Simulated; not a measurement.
# Sn4K4Pt4, r2SCAN: a self-consistent calculation at fixed positions

Program: an electronic-structure code (development build), plane waves with its own PAW datasets. The cell is a known structure type with other elements put in, at an estimated volume. It was generated, and needn't be a real material.

## Input

Lengths are in Å, energies in eV and positions fractional. Keys for the starting density, mixing and convergence are left out.

```yaml
crystal:
  lattice:
    - [6.945511, 0.0, 0.0]
    - [0.0, 6.945511, 0.0]
    - [0.0, 0.0, 6.945511]
  atoms:
    - { symbol: Sn, position: [0.844, 0.844, 0.844] }
    - { symbol: Sn, position: [0.656, 0.156, 0.344] }
    - { symbol: Sn, position: [0.344, 0.656, 0.156] }
    - { symbol: Sn, position: [0.156, 0.344, 0.656] }
    - { symbol: K, position: [0.138, 0.138, 0.138] }
    - { symbol: K, position: [0.362, 0.862, 0.638] }
    - { symbol: K, position: [0.638, 0.362, 0.862] }
    - { symbol: K, position: [0.862, 0.638, 0.362] }
    - { symbol: Pt, position: [0.41, 0.41, 0.41] }
    - { symbol: Pt, position: [0.09, 0.59, 0.91] }
    - { symbol: Pt, position: [0.91, 0.09, 0.59] }
    - { symbol: Pt, position: [0.59, 0.91, 0.09] }
kpoints:
  mp_grid: { grid: [3, 3, 3], shift: [0.0, 0.0, 0.0] }
magnetization:
  spin_polarized: false
scf:
  occupations: { method: fermi_dirac }
  lower_state_search: "off"
hamiltonian:
  pseudopotentials: { kind: paw }
  xc: r2scan
basis:
  ecutwfc: 500
```

## Result

- Free energy: -80476.4440 eV per cell, -6706.3703 eV per atom (its zero depends on the PAW datasets)
- Energy extrapolated to zero smearing: -80476.3556 eV per cell
- Valence electrons: 164
- k-points at the start of the run: 4
- Spin: not polarised

Electrons near each atom are the smooth valence density's integral over a sphere (radii in Å: Sn 1.40, K 1.40, Pt 1.40). The spheres may overlap, only waves up to 11 Å⁻¹ are summed, and the values aren't ionic charges.

| Atom | Electrons |
|---|---|
| Sn 1 | 12.52 |
| Sn 2 | 12.52 |
| Sn 3 | 12.52 |
| Sn 4 | 12.52 |
| K 5 | 7.85 |
| K 6 | 7.85 |
| K 7 | 7.85 |
| K 8 | 7.85 |
| Pt 9 | 17.19 |
| Pt 10 | 17.19 |
| Pt 11 | 17.19 |
| Pt 12 | 17.19 |

Long-wave Fourier components of the smooth valence density, as its integral over the cell times exp(-iG·r), in electrons:

| h k l | d, Å | Re | Im |
|---|---|---|---|
| 0 1 1 | 4.911 | 0.00 | 33.8 |
| 0 1 -1 | 4.911 | 0.00 | 33.8 |
| 1 0 1 | 4.911 | 0.00 | 33.8 |
| 1 0 -1 | 4.911 | 0.00 | -33.8 |
| 1 1 0 | 4.911 | 0.00 | 33.8 |
| 1 -1 0 | 4.911 | 0.00 | 33.8 |
| 1 1 1 | 4.010 | -19.0 | -3.46 |
| 1 1 -1 | 4.010 | -19.0 | 3.46 |
| 1 -1 1 | 4.010 | -19.0 | 3.46 |
| 1 -1 -1 | 4.010 | -19.0 | -3.46 |
| 0 0 2 | 3.473 | 3.40 | 0.00 |
| 0 2 0 | 3.473 | 3.40 | 0.00 |
| 2 0 0 | 3.473 | 3.40 | 0.00 |
| 0 1 2 | 3.106 | 0.00 | -30.5 |

This state isn't known to be the ground state.
